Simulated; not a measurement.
# GeEu2F7, r2SCAN: a self-consistent calculation at fixed positions

Program: an electronic-structure code (development build), plane waves with its own PAW datasets. The cell is a known structure type with other elements put in, at an estimated volume. It was generated, and needn't be a real material.

## Input

Lengths are in Å, energies in eV and positions fractional. Keys for the starting density, mixing and convergence are left out.

```yaml
crystal:
  lattice:
    - [6.47284667, 0.0, 0.0]
    - [0.0, 4.18137184, 0.0]
    - [-2.7910776, 0.0, 5.73779946]
  atoms:
    - { symbol: Ge, position: [0.5, 0.5, 0.0] }
    - { symbol: Eu, position: [0.1922, 0.0, 0.3088] }
    - { symbol: Eu, position: [0.8078, 0.0, 0.6912] }
    - { symbol: F, position: [0.543, 0.0, 0.329] }
    - { symbol: F, position: [0.457, 0.0, 0.671] }
    - { symbol: F, position: [0.1674, 0.0, 0.9546] }
    - { symbol: F, position: [0.8326, 0.0, 0.0454] }
    - { symbol: F, position: [0.2112, 0.5, 0.2932] }
    - { symbol: F, position: [0.7888, 0.5, 0.7068] }
    - { symbol: F, position: [0.0, 0.8928, 0.5] }
kpoints:
  mp_grid: { grid: [3, 4, 3], shift: [0.5, 0.0, 0.0] }
magnetization:
  spin_polarized: false
scf:
  occupations: { method: fermi_dirac }
  lower_state_search: standard
hamiltonian:
  pseudopotentials: { kind: paw }
  xc: r2scan
basis:
  ecutwfc: 500
```

## Result

- Free energy: -27528.8525 eV per cell, -2752.8853 eV per atom (its zero depends on the PAW datasets)
- Energy extrapolated to zero smearing: -27528.7717 eV per cell
- Valence electrons: 97
- k-points at the start of the run: 15
- Spin: not polarised

Electrons near each atom are the smooth valence density's integral over a sphere (radii in Å: Ge 1.40, Eu 1.40, F 0.96). The spheres may overlap, only waves up to 11 Å⁻¹ are summed, and the values aren't ionic charges.

| Atom | Electrons |
|---|---|
| Ge 1 | 12.10 |
| Eu 2 | 15.06 |
| Eu 3 | 15.06 |
| F 4 | 6.77 |
| F 5 | 6.77 |
| F 6 | 6.78 |
| F 7 | 6.78 |
| F 8 | 6.82 |
| F 9 | 6.82 |
| F 10 | 6.81 |

Long-wave Fourier components of the smooth valence density, as its integral over the cell times exp(-iG·r), in electrons:

| h k l | d, Å | Re | Im |
|---|---|---|---|
| 1 0 0 | 5.821 | 1.46 | 0.00 |
| 0 0 1 | 5.738 | -1.74 | 0.00 |
| 1 0 -1 | 5.448 | 19.2 | 0.00 |
| 0 1 0 | 4.181 | 30.6 | 3.96 |
| 1 0 1 | 3.408 | -32.1 | 0.00 |
| 1 1 0 | 3.396 | 13.9 | 3.70 |
| 1 -1 0 | 3.396 | 13.9 | -3.70 |
| 0 1 1 | 3.379 | -13.5 | -3.70 |
| 0 1 -1 | 3.379 | -13.5 | -3.70 |
| 1 1 -1 | 3.317 | 16.2 | -3.68 |
| 1 -1 -1 | 3.317 | 16.2 | 3.68 |
| 2 0 -1 | 3.227 | 22.2 | 0.00 |
| 1 0 -2 | 3.184 | -22.2 | 0.00 |
| 2 0 0 | 2.910 | -5.14 | 0.00 |

This state isn't known to be the ground state.
